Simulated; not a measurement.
# AlNiCo3Cr3, a composed functional: a self-consistent calculation at fixed positions

Program: an electronic-structure code (development build), plane waves with its own PAW datasets. The cell is a stack of two films. It was generated, and needn't be a real material.

## Input

Lengths are in Å, energies in eV and positions fractional. Keys for the starting density, mixing and convergence are left out.

```yaml
crystal:
  lattice:
    - [2.810966, -0.002737, -0.017616]
    - [0.002737, -2.821338, 0.007667]
    - [-0.072733, -0.031654, 11.552121]
  atoms:
    - { symbol: Al, position: [0.501043, 0.19648, 0.189637] }
    - { symbol: Ni, position: [0.016354, 0.680388, 0.063747] }
    - { symbol: Co, position: [0.622834, 0.741663, 0.308112] }
    - { symbol: Co, position: [0.635739, 0.815072, 0.558805] }
    - { symbol: Co, position: [0.610126, 0.779948, 0.794481] }
    - { symbol: Cr, position: [0.098759, 0.315918, 0.445413] }
    - { symbol: Cr, position: [0.110449, 0.299476, 0.670613] }
    - { symbol: Cr, position: [0.103932, 0.299663, 0.902754] }
kpoints:
  mp_grid: { grid: [6, 6, 2], shift: [0.0, 0.0, 0.0] }
magnetization:
  spin_polarized: false
scf:
  occupations: { method: fermi_dirac, width: 0.014 }
  lower_state_search: "off"
hamiltonian:
  pseudopotentials: { kind: paw }
  xc: { exchange: r2scan, correlation: pbe }
basis:
  ecutwfc: 500
```

## Result

- Free energy: -31918.0935 eV per cell, -3989.7617 eV per atom (its zero depends on the PAW datasets)
- Energy extrapolated to zero smearing: -31918.0879 eV per cell
- Valence electrons: 114
- k-points at the start of the run: 40
- Spin: not polarised

Electrons near each atom are the smooth valence density's integral over a sphere (radii in Å: Al 1.40, Ni 1.38, Co 1.39, Cr 1.40). The spheres may overlap, only waves up to 11 Å⁻¹ are summed, and the values aren't ionic charges.

| Atom | Electrons |
|---|---|
| Al 1 | 3.47 |
| Ni 2 | 17.92 |
| Co 3 | 17.26 |
| Co 4 | 17.41 |
| Co 5 | 17.32 |
| Cr 6 | 13.79 |
| Cr 7 | 13.98 |
| Cr 8 | 13.83 |

Long-wave Fourier components of the smooth valence density, as its integral over the cell times exp(-iG·r), in electrons:

| h k l | d, Å | Re | Im |
|---|---|---|---|
| 0 0 1 | 11.551 | -7.77 | 12.2 |
| 0 0 2 | 5.776 | 3.88 | 3.98 |
| 0 0 3 | 3.850 | 2.58 | -3.49 |
| 0 0 4 | 2.888 | -1.35 | -25.7 |
| 0 1 0 | 2.821 | -8.12 | 21.8 |
| 1 0 0 | 2.811 | 7.78 | 7.82 |
| 0 1 1 | 2.744 | 3.42 | 7.98 |
| 1 0 -1 | 2.739 | 12.4 | -6.63 |
| 0 1 -1 | 2.737 | -15.9 | 0.40 |
| 1 0 1 | 2.723 | 18.4 | -8.22 |
| 0 1 2 | 2.541 | 3.20 | -7.55 |
| 1 0 -2 | 2.540 | 21.9 | -0.45 |
| 0 1 -2 | 2.530 | -10.7 | -5.68 |
| 1 0 2 | 2.515 | 19.7 | -18.0 |

This state isn't known to be the ground state.
